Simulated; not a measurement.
# Mn2Pt2Sb2, a composed functional: a self-consistent calculation at fixed positions

Program: an electronic-structure code (development build), plane waves with its own PAW datasets. The cell is strained, with displaced atoms. It was generated, and needn't be a real material.

## Input

Lengths are in Å, energies in eV and positions fractional. Keys for the starting density, mixing and convergence are left out.

```yaml
crystal:
  lattice:
    - [-3.0617, 0.008437, 3.07157]
    - [3.057871, 0.008013, 3.067741]
    - [-0.000424, 6.123892, 0.01645]
  atoms:
    - { symbol: Mn, position: [0.018494, 0.434767, 0.242394], spin: 4.5 }
    - { symbol: Mn, position: [0.603336, 0.995859, 0.750721], spin: -4.5 }
    - { symbol: Pt, position: [0.086559, 0.926781, 0.485351] }
    - { symbol: Pt, position: [0.466618, 0.460715, 0.005054] }
    - { symbol: Sb, position: [0.010324, 0.970621, 0.014403] }
    - { symbol: Sb, position: [0.490025, 0.491381, 0.48257] }
kpoints:
  mp_grid: { grid: [3, 3, 2], shift: [0, 0, 0] }
magnetization:
  spin_polarized: true
scf:
  occupations: { method: fermi_dirac, width: 0.0506 }
hamiltonian:
  pseudopotentials: { kind: paw }
  xc:
    exchange: pbe
    correlation: pbe
    exx: { coeff: 0.204, omega: 0.12 }
basis:
  ecutwfc: 420
```

## Result

The hybrid ran on the mesh above. Its free energy and density were then corrected to a 4×4×3 mesh, by adding the change that a PBE run showed between the two meshes.

- Free energy: -45821.8177 eV per cell, -7636.9696 eV per atom (its zero depends on the PAW datasets)
- Valence electrons: 96
- k-points at the start of the run: 10
- Spin: collinear
- Total spin moment of the cell: about -0.1 μB

Electrons near each atom are the smooth valence density's integral over a sphere (radii in Å: Mn 1.40, Pt 1.40, Sb 1.40). The spheres may overlap, only waves up to 11 Å⁻¹ are summed, and the values aren't ionic charges. The spin moments are the program's own, from other spheres that don't overlap.

| Atom | Electrons | Spin moment, μB |
|---|---|---|
| Mn 1 | 14.74 | 3.66 |
| Mn 2 | 14.40 | -3.81 |
| Pt 3 | 17.10 | -0.01 |
| Pt 4 | 17.05 | 0.12 |
| Sb 5 | 13.29 | 0.02 |
| Sb 6 | 13.25 | -0.02 |

Long-wave Fourier components of the smooth valence density, as its integral over the cell times exp(-iG·r), in electrons:

| h k l | d, Å | Re | Im |
|---|---|---|---|
| 0 0 1 | 6.124 | 0.79 | -4.54 |
| 1 0 0 | 4.337 | 0.76 | -5.59 |
| 0 1 0 | 4.331 | -0.23 | -0.36 |
| 1 0 1 | 3.546 | -11.4 | -16.8 |
| 0 1 1 | 3.542 | -8.17 | 14.8 |
| 1 0 -1 | 3.533 | 6.57 | 24.3 |
| 0 1 -1 | 3.530 | 0.43 | -27.6 |
| 1 1 0 | 3.070 | 20.3 | 9.26 |
| 0 0 2 | 3.062 | 18.7 | 0.77 |
| 1 -1 0 | 3.060 | 17.5 | -0.08 |
| 1 1 1 | 2.750 | -9.74 | 3.78 |
| 1 1 -1 | 2.738 | 6.87 | 6.56 |
| 1 -1 1 | 2.737 | 1.83 | 4.64 |
| 1 -1 -1 | 2.737 | 6.13 | 7.81 |

This state isn't known to be the ground state.
